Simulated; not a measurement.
# Sn4Al2Cd, revPBE: a self-consistent calculation at fixed positions

Program: an electronic-structure code (development build), plane waves with its own PAW datasets. The cell is a known structure type with other elements put in, at an estimated volume. It was generated, and needn't be a real material.

## Input

Lengths are in Å, energies in eV and positions fractional. Keys for the starting density, mixing and convergence are left out.

```yaml
crystal:
  lattice:
    - [0.0, 5.756875, 0.0]
    - [5.756875, 0.0, 0.0]
    - [2.878437, 2.878437, -5.349175]
  atoms:
    - { symbol: Sn, position: [0.405, 0.405, 0.73] }
    - { symbol: Sn, position: [0.595, 0.135, 0.27] }
    - { symbol: Sn, position: [0.865, 0.865, 0.73] }
    - { symbol: Sn, position: [0.135, 0.595, 0.27] }
    - { symbol: Al, position: [0.75, 0.25, 0.5] }
    - { symbol: Al, position: [0.5, 0.5, 0.0] }
    - { symbol: Cd, position: [0.0, 0.0, 0.0] }
kpoints:
  mp_grid: { grid: [4, 4, 4], shift: [0.0, 0.0, 0.5] }
magnetization:
  spin_polarized: false
scf:
  occupations: { method: methfessel_paxton, width: 0.1882 }
  lower_state_search: "off"
hamiltonian:
  pseudopotentials: { kind: paw }
  xc: revpbe
basis:
  ecutwfc: 420
```

## Result

- Free energy: -33453.4347 eV per cell, -4779.0621 eV per atom (its zero depends on the PAW datasets)
- Energy extrapolated to zero smearing: -33453.4331 eV per cell
- Valence electrons: 82
- k-points at the start of the run: 12
- Spin: not polarised

Electrons near each atom are the smooth valence density's integral over a sphere (radii in Å: Sn 1.40, Al 1.40, Cd 1.40). The spheres may overlap, only waves up to 11 Å⁻¹ are summed, and the values aren't ionic charges.

| Atom | Electrons |
|---|---|
| Sn 1 | 12.47 |
| Sn 2 | 12.47 |
| Sn 3 | 12.47 |
| Sn 4 | 12.47 |
| Al 5 | 2.75 |
| Al 6 | 2.81 |
| Cd 7 | 19.01 |

Long-wave Fourier components of the smooth valence density, as its integral over the cell times exp(-iG·r), in electrons:

| h k l | d, Å | Re | Im |
|---|---|---|---|
| 0 0 1 | 5.349 | 11.6 | 0.00 |
| 0 1 0 | 5.069 | 11.6 | -1.75 |
| 0 1 1 | 5.069 | 11.6 | 1.75 |
| 1 0 0 | 5.069 | 11.6 | 1.75 |
| 1 0 1 | 5.069 | 11.6 | -1.75 |
| 1 1 1 | 4.071 | 16.5 | 0.00 |
| 1 -1 0 | 4.071 | 16.5 | 0.00 |
| 1 1 0 | 3.239 | 15.5 | 33.8 |
| 1 1 2 | 3.239 | 15.5 | -33.8 |
| 1 -1 1 | 3.239 | 15.5 | 33.8 |
| 1 -1 -1 | 3.239 | 15.5 | -33.8 |
| 0 1 2 | 3.032 | 16.3 | -0.63 |
| 0 1 -1 | 3.032 | 16.3 | 0.63 |
| 1 0 2 | 3.032 | 16.3 | 0.63 |

This state isn't known to be the ground state.
